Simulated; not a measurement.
# Hf2Si2Bi2, a composed functional: a self-consistent calculation at fixed positions

Program: an electronic-structure code (development build), plane waves with its own PAW datasets. The cell is a known structure type with other elements put in, at an estimated volume. It was generated, and needn't be a real material.

## Input

Lengths are in Å, energies in eV and positions fractional. Keys for the starting density, mixing and convergence are left out.

```yaml
crystal:
  lattice:
    - [3.678551, 0.0, 0.0]
    - [0.0, 3.678551, 0.0]
    - [0.0, 0.0, 9.752671]
  atoms:
    - { symbol: Hf, position: [0.0, 0.5, 0.217] }
    - { symbol: Hf, position: [0.5, 0.0, 0.783] }
    - { symbol: Si, position: [0.0, 0.0, 0.0] }
    - { symbol: Si, position: [0.5, 0.5, 0.0] }
    - { symbol: Bi, position: [0.0, 0.5, 0.645] }
    - { symbol: Bi, position: [0.5, 0.0, 0.355] }
kpoints:
  mp_grid: { grid: [5, 5, 2], shift: [0.5, 0.5, 0.0] }
magnetization:
  spin_polarized: false
scf:
  occupations: { method: fermi_dirac, width: 0.0193 }
  lower_state_search: "off"
hamiltonian:
  pseudopotentials: { kind: paw }
  xc: { exchange: { slater: 0.41, rpw86: 0.59 }, correlation: lyp }
basis:
  ecutwfc: 420
```

## Result

- Free energy: -57014.9293 eV per cell, -9502.4882 eV per atom (its zero depends on the PAW datasets)
- Energy extrapolated to zero smearing: -57014.9231 eV per cell
- Valence electrons: 90
- k-points at the start of the run: 12
- Spin: not polarised

Electrons near each atom are the smooth valence density's integral over a sphere (radii in Å: Hf 1.40, Si 1.40, Bi 1.40). The spheres may overlap, only waves up to 11 Å⁻¹ are summed, and the values aren't ionic charges.

| Atom | Electrons |
|---|---|
| Hf 1 | 24.10 |
| Hf 2 | 24.10 |
| Si 3 | 3.49 |
| Si 4 | 3.49 |
| Bi 5 | 13.05 |
| Bi 6 | 13.05 |

Long-wave Fourier components of the smooth valence density, as its integral over the cell times exp(-iG·r), in electrons:

| h k l | d, Å | Re | Im |
|---|---|---|---|
| 0 0 1 | 9.753 | 0.22 | 0.00 |
| 0 0 2 | 4.876 | -40.8 | 0.00 |
| 0 1 1 | 3.442 | 0.00 | 22.6 |
| 0 1 -1 | 3.442 | 0.00 | -22.6 |
| 1 0 1 | 3.442 | 0.00 | -22.6 |
| 1 0 -1 | 3.442 | 0.00 | 22.6 |
| 0 0 3 | 3.251 | -3.07 | 0.00 |
| 0 1 2 | 2.937 | 0.00 | 28.8 |
| 0 1 -2 | 2.937 | 0.00 | -28.8 |
| 1 0 2 | 2.937 | 0.00 | -28.8 |
| 1 0 -2 | 2.937 | 0.00 | 28.8 |
| 1 1 0 | 2.601 | -43.1 | 0.00 |
| 1 -1 0 | 2.601 | -43.1 | 0.00 |
| 1 1 1 | 2.513 | 2.60 | 0.00 |

This state isn't known to be the ground state.
